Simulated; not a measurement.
# Tl2Ti2P2S10, a composed functional: a self-consistent calculation at fixed positions

Program: an electronic-structure code (development build), plane waves with its own PAW datasets. The cell is disordered. It was generated, and needn't be a real material.

## Input

Lengths are in Å, energies in eV and positions fractional. Keys for the starting density, mixing and convergence are left out.

```yaml
crystal:
  lattice:
    - [7.47911, -1.225518, -0.018922]
    - [-0.485752, 6.485943, 1.583897]
    - [0.70124, -1.680875, 8.089003]
  atoms:
    - { symbol: Tl, position: [0.577344, 0.110539, 0.632896] }
    - { symbol: Tl, position: [0.323306, 0.294912, 0.384528] }
    - { symbol: Ti, position: [0.327785, 0.439924, 0.780657] }
    - { symbol: Ti, position: [0.637652, 0.819508, 0.957109] }
    - { symbol: P, position: [0.584813, 0.341993, 0.035515] }
    - { symbol: P, position: [0.141024, 0.982436, 0.67484] }
    - { symbol: S, position: [0.967412, 0.342217, 0.625923] }
    - { symbol: S, position: [0.715603, 0.668523, 0.60698] }
    - { symbol: S, position: [0.166373, 0.517075, 0.128505] }
    - { symbol: S, position: [0.979671, 0.171041, 0.996786] }
    - { symbol: S, position: [0.268852, 0.934333, 0.16504] }
    - { symbol: S, position: [0.917921, 0.031374, 0.413032] }
    - { symbol: S, position: [0.688599, 0.602905, 0.283397] }
    - { symbol: S, position: [0.023052, 0.666029, 0.400803] }
    - { symbol: S, position: [0.609912, 0.055923, 0.272923] }
    - { symbol: S, position: [0.376558, 0.742573, 0.470411] }
kpoints:
  mp_grid: { grid: [3, 3, 3], shift: [0.5, 0.5, 0.5] }
magnetization:
  spin_polarized: false
scf:
  occupations: { method: fermi_dirac }
  lower_state_search: "off"
hamiltonian:
  pseudopotentials: { kind: paw }
  xc: { exchange: { pbe: 0.71, rpw86: 0.29 }, correlation: lyp }
basis:
  ecutwfc: 420
```

## Result

- Free energy: -38501.8218 eV per cell, -2406.3639 eV per atom (its zero depends on the PAW datasets)
- Energy extrapolated to zero smearing: -38501.5055 eV per cell
- Valence electrons: 120
- k-points at the start of the run: 14
- Spin: not polarised

Electrons near each atom are the smooth valence density's integral over a sphere (radii in Å: Tl 1.40, Ti 1.40, P 1.39, S 1.32). The spheres may overlap, only waves up to 11 Å⁻¹ are summed, and the values aren't ionic charges.

| Atom | Electrons |
|---|---|
| Tl 1 | 11.19 |
| Tl 2 | 11.20 |
| Ti 3 | 10.28 |
| Ti 4 | 10.25 |
| P 5 | 3.90 |
| P 6 | 3.83 |
| S 7 | 4.97 |
| S 8 | 4.99 |
| S 9 | 4.94 |
| S 10 | 4.91 |
| S 11 | 4.94 |
| S 12 | 4.95 |
| S 13 | 4.97 |
| S 14 | 4.90 |
| S 15 | 5.00 |
| S 16 | 5.00 |

Long-wave Fourier components of the smooth valence density, as its integral over the cell times exp(-iG·r), in electrons:

| h k l | d, Å | Re | Im |
|---|---|---|---|
| 0 0 1 | 8.225 | -13.9 | -1.25 |
| 1 0 0 | 7.321 | -16.9 | -3.86 |
| 0 1 0 | 6.506 | 1.50 | -7.16 |
| 1 0 1 | 5.839 | -4.42 | -0.58 |
| 1 -1 0 | 5.550 | 8.81 | 12.8 |
| 0 1 1 | 5.248 | 3.19 | 4.45 |
| 1 0 -1 | 5.161 | 2.57 | 8.59 |
| 0 1 -1 | 4.969 | -5.64 | 7.77 |
| 1 -1 1 | 4.701 | -5.60 | 11.7 |
| 1 -1 -1 | 4.506 | 11.9 | 9.58 |
| 1 1 0 | 4.381 | -13.6 | 12.4 |
| 0 0 2 | 4.112 | 2.45 | 0.50 |
| 1 1 1 | 4.060 | -0.99 | -7.13 |
| 1 0 2 | 3.791 | 9.64 | 8.20 |

This state isn't known to be the ground state.
